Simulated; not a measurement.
# H4O4Pb4Br4, r2SCAN: a self-consistent calculation at fixed positions

Program: an electronic-structure code (development build), plane waves with its own PAW datasets. The cell matches entry 1521754 of the Crystallography Open Database, at 1.039 times its volume per atom.

## Input

Lengths are in Å, energies in eV and positions fractional. Keys for the starting density, mixing and convergence are left out.

```yaml
crystal:
  lattice:
    - [7.48446288, 0.0, 0.0]
    - [0.0, 4.13997487, 0.0]
    - [0.0, 0.0, 10.14830581]
  atoms:
    - { symbol: H, position: [0.2985, 0.25, 0.3863] }
    - { symbol: H, position: [0.2015, 0.75, 0.8863] }
    - { symbol: H, position: [0.7985, 0.25, 0.1137] }
    - { symbol: H, position: [0.7015, 0.75, 0.6137] }
    - { symbol: O, position: [0.379, 0.25, 0.4617] }
    - { symbol: O, position: [0.121, 0.75, 0.9617] }
    - { symbol: O, position: [0.879, 0.25, 0.0383] }
    - { symbol: O, position: [0.621, 0.75, 0.5383] }
    - { symbol: Pb, position: [0.1941, 0.25, 0.0832] }
    - { symbol: Pb, position: [0.3059, 0.75, 0.5832] }
    - { symbol: Pb, position: [0.6941, 0.25, 0.4168] }
    - { symbol: Pb, position: [0.8059, 0.75, 0.9168] }
    - { symbol: Br, position: [0.0536, 0.75, 0.32] }
    - { symbol: Br, position: [0.4464, 0.25, 0.82] }
    - { symbol: Br, position: [0.5536, 0.75, 0.18] }
    - { symbol: Br, position: [0.9464, 0.25, 0.68] }
kpoints:
  mp_grid: { grid: [3, 4, 2], shift: [0.5, 0.0, 0.0] }
magnetization:
  spin_polarized: false
scf:
  occupations: { method: fermi_dirac }
  lower_state_search: "off"
hamiltonian:
  pseudopotentials: { kind: paw }
  xc: r2scan
basis:
  ecutwfc: 500
```

## Result

- Free energy: -61201.3967 eV per cell, -3825.0873 eV per atom (its zero depends on the PAW datasets)
- Energy extrapolated to zero smearing: -61201.3967 eV per cell
- Valence electrons: 112
- k-points at the start of the run: 12
- Spin: not polarised

Electrons near each atom are the smooth valence density's integral over a sphere (radii in Å: H 0.66, O 0.95, Pb 1.40, Br 1.40). The spheres may overlap, only waves up to 11 Å⁻¹ are summed, and the values aren't ionic charges.

| Atom | Electrons |
|---|---|
| H 1 | 1.03 |
| H 2 | 1.03 |
| H 3 | 1.03 |
| H 4 | 1.03 |
| O 5 | 5.83 |
| O 6 | 5.83 |
| O 7 | 5.83 |
| O 8 | 5.83 |
| Pb 9 | 11.77 |
| Pb 10 | 11.77 |
| Pb 11 | 11.77 |
| Pb 12 | 11.77 |
| Br 13 | 6.07 |
| Br 14 | 6.07 |
| Br 15 | 6.07 |
| Br 16 | 6.07 |

Long-wave Fourier components of the smooth valence density, as its integral over the cell times exp(-iG·r), in electrons:

| h k l | d, Å | Re | Im |
|---|---|---|---|
| 1 0 1 | 6.024 | 21.1 | 0.00 |
| 1 0 -1 | 6.024 | 21.1 | 0.00 |
| 0 0 2 | 5.074 | 28.1 | 0.00 |
| 1 0 2 | 4.200 | -17.8 | 0.00 |
| 1 0 -2 | 4.200 | 17.8 | 0.00 |
| 0 1 1 | 3.833 | -9.75 | 0.00 |
| 0 1 -1 | 3.833 | 9.75 | 0.00 |
| 2 0 0 | 3.742 | -15.9 | 0.00 |
| 2 0 1 | 3.511 | -13.8 | 0.00 |
| 2 0 -1 | 3.511 | 13.8 | 0.00 |
| 1 1 1 | 3.412 | -14.5 | 0.00 |
| 1 1 -1 | 3.412 | -14.5 | 0.00 |
| 1 -1 1 | 3.412 | 14.5 | 0.00 |
| 1 -1 -1 | 3.412 | 14.5 | 0.00 |

This state isn't known to be the ground state.
